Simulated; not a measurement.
# FePd2Se4, r2SCAN: a self-consistent calculation at fixed positions

Program: an electronic-structure code (development build), plane waves with its own PAW datasets. The cell is a known structure type with other elements put in, at an estimated volume. It was generated, and needn't be a real material.

## Input

Lengths are in Å, energies in eV and positions fractional. Keys for the starting density, mixing and convergence are left out.

```yaml
crystal:
  lattice:
    - [3.759009, 0.0, 0.0]
    - [-1.879505, 3.255401, 0.0]
    - [0.0, 0.0, 12.402467]
  atoms:
    - { symbol: Fe, position: [0.0, 0.0, 0.5] }
    - { symbol: Pd, position: [0.3333, 0.6667, 0.2092] }
    - { symbol: Pd, position: [0.6667, 0.3333, 0.7908] }
    - { symbol: Se, position: [0.3333, 0.6667, 0.8694] }
    - { symbol: Se, position: [0.6667, 0.3333, 0.1306] }
    - { symbol: Se, position: [0.3333, 0.6667, 0.3927] }
    - { symbol: Se, position: [0.6667, 0.3333, 0.6073] }
kpoints:
  mp_grid: { grid: [6, 6, 2], shift: [0.0, 0.0, 0.0] }
magnetization:
  spin_polarized: false
scf:
  occupations: { method: fermi_dirac }
  lower_state_search: "off"
hamiltonian:
  pseudopotentials: { kind: paw }
  xc: r2scan
basis:
  ecutwfc: 500
```

## Result

- Free energy: -40369.5145 eV per cell, -5767.0735 eV per atom (its zero depends on the PAW datasets)
- Energy extrapolated to zero smearing: -40369.3900 eV per cell
- Valence electrons: 116
- k-points at the start of the run: 26
- Spin: not polarised

Electrons near each atom are the smooth valence density's integral over a sphere (radii in Å: Fe 1.40, Pd 1.40, Se 1.40). The spheres may overlap, only waves up to 11 Å⁻¹ are summed, and the values aren't ionic charges.

| Atom | Electrons |
|---|---|
| Fe 1 | 15.52 |
| Pd 2 | 17.57 |
| Pd 3 | 17.57 |
| Se 4 | 15.19 |
| Se 5 | 15.19 |
| Se 6 | 15.18 |
| Se 7 | 15.18 |

Long-wave Fourier components of the smooth valence density, as its integral over the cell times exp(-iG·r), in electrons:

| h k l | d, Å | Re | Im |
|---|---|---|---|
| 0 0 1 | 12.402 | -9.87 | 0.00 |
| 0 0 2 | 6.201 | -9.03 | 0.00 |
| 0 0 3 | 4.134 | -41.4 | 0.00 |
| 0 1 0 | 3.255 | -23.2 | 0.00 |
| 1 0 0 | 3.255 | -23.2 | 0.00 |
| 1 -1 0 | 3.255 | -23.2 | 0.00 |
| 0 1 1 | 3.149 | 4.40 | 0.00 |
| 0 1 -1 | 3.149 | -31.7 | 0.00 |
| 1 0 1 | 3.149 | -31.7 | 0.00 |
| 1 0 -1 | 3.149 | 4.40 | 0.00 |
| 1 -1 1 | 3.149 | 4.39 | 0.00 |
| 1 -1 -1 | 3.149 | -31.7 | 0.00 |
| 0 0 4 | 3.101 | -17.9 | 0.00 |
| 0 1 2 | 2.882 | -7.21 | 0.00 |

This state isn't known to be the ground state.
